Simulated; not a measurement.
# Ag2Ni2S4, r2SCAN: a self-consistent calculation at fixed positions

Program: an electronic-structure code (development build), plane waves with its own PAW datasets. The cell is a known structure type with other elements put in, at an estimated volume. It was generated, and needn't be a real material.

## Input

Lengths are in Å, energies in eV and positions fractional. Keys for the starting density, mixing and convergence are left out.

```yaml
crystal:
  lattice:
    - [0.0, 5.6865976, 0.0]
    - [5.6865976, 0.0, 0.0]
    - [2.8432988, 2.8432988, -5.12243163]
  atoms:
    - { symbol: Ag, position: [0.0, 0.0, 0.0] }
    - { symbol: Ag, position: [0.75, 0.25, 0.5] }
    - { symbol: Ni, position: [0.5, 0.5, 0.0] }
    - { symbol: Ni, position: [0.25, 0.75, 0.5] }
    - { symbol: S, position: [0.375, 0.425, 0.75] }
    - { symbol: S, position: [0.575, 0.125, 0.25] }
    - { symbol: S, position: [0.875, 0.825, 0.75] }
    - { symbol: S, position: [0.175, 0.625, 0.25] }
kpoints:
  mp_grid: { grid: [4, 4, 4], shift: [0.0, 0.0, 0.5] }
magnetization:
  spin_polarized: false
scf:
  occupations: { method: fermi_dirac, width: 0.1124 }
  lower_state_search: "off"
hamiltonian:
  pseudopotentials: { kind: paw }
  xc: r2scan
basis:
  ecutwfc: 500
```

## Result

- Free energy: -30523.1284 eV per cell, -3815.3911 eV per atom (its zero depends on the PAW datasets)
- Energy extrapolated to zero smearing: -30522.9817 eV per cell
- Valence electrons: 98
- k-points at the start of the run: 11
- Spin: not polarised

Electrons near each atom are the smooth valence density's integral over a sphere (radii in Å: Ag 1.40, Ni 1.38, S 1.32). The spheres may overlap, only waves up to 11 Å⁻¹ are summed, and the values aren't ionic charges.

| Atom | Electrons |
|---|---|
| Ag 1 | 17.97 |
| Ag 2 | 17.97 |
| Ni 3 | 17.81 |
| Ni 4 | 17.81 |
| S 5 | 5.34 |
| S 6 | 5.34 |
| S 7 | 5.34 |
| S 8 | 5.34 |

Long-wave Fourier components of the smooth valence density, as its integral over the cell times exp(-iG·r), in electrons:

| h k l | d, Å | Re | Im |
|---|---|---|---|
| 0 1 0 | 4.972 | -1.82 | 1.82 |
| 0 1 1 | 4.972 | -1.82 | -1.82 |
| 1 0 0 | 4.972 | -1.82 | -1.82 |
| 1 0 1 | 4.972 | -1.82 | 1.82 |
| 1 1 0 | 3.163 | 53.8 | 10.7 |
| 1 1 2 | 3.163 | 53.8 | -10.7 |
| 1 -1 1 | 3.163 | 53.8 | 10.7 |
| 1 -1 -1 | 3.163 | 53.8 | -10.7 |
| 0 1 2 | 2.928 | 0.15 | -0.15 |
| 0 1 -1 | 2.928 | 0.15 | 0.15 |
| 1 0 2 | 2.928 | 0.15 | 0.15 |
| 1 0 -1 | 2.928 | 0.15 | -0.15 |
| 0 2 1 | 2.843 | 42.2 | 0.00 |
| 2 0 1 | 2.843 | 42.2 | 0.00 |

This state isn't known to be the ground state.
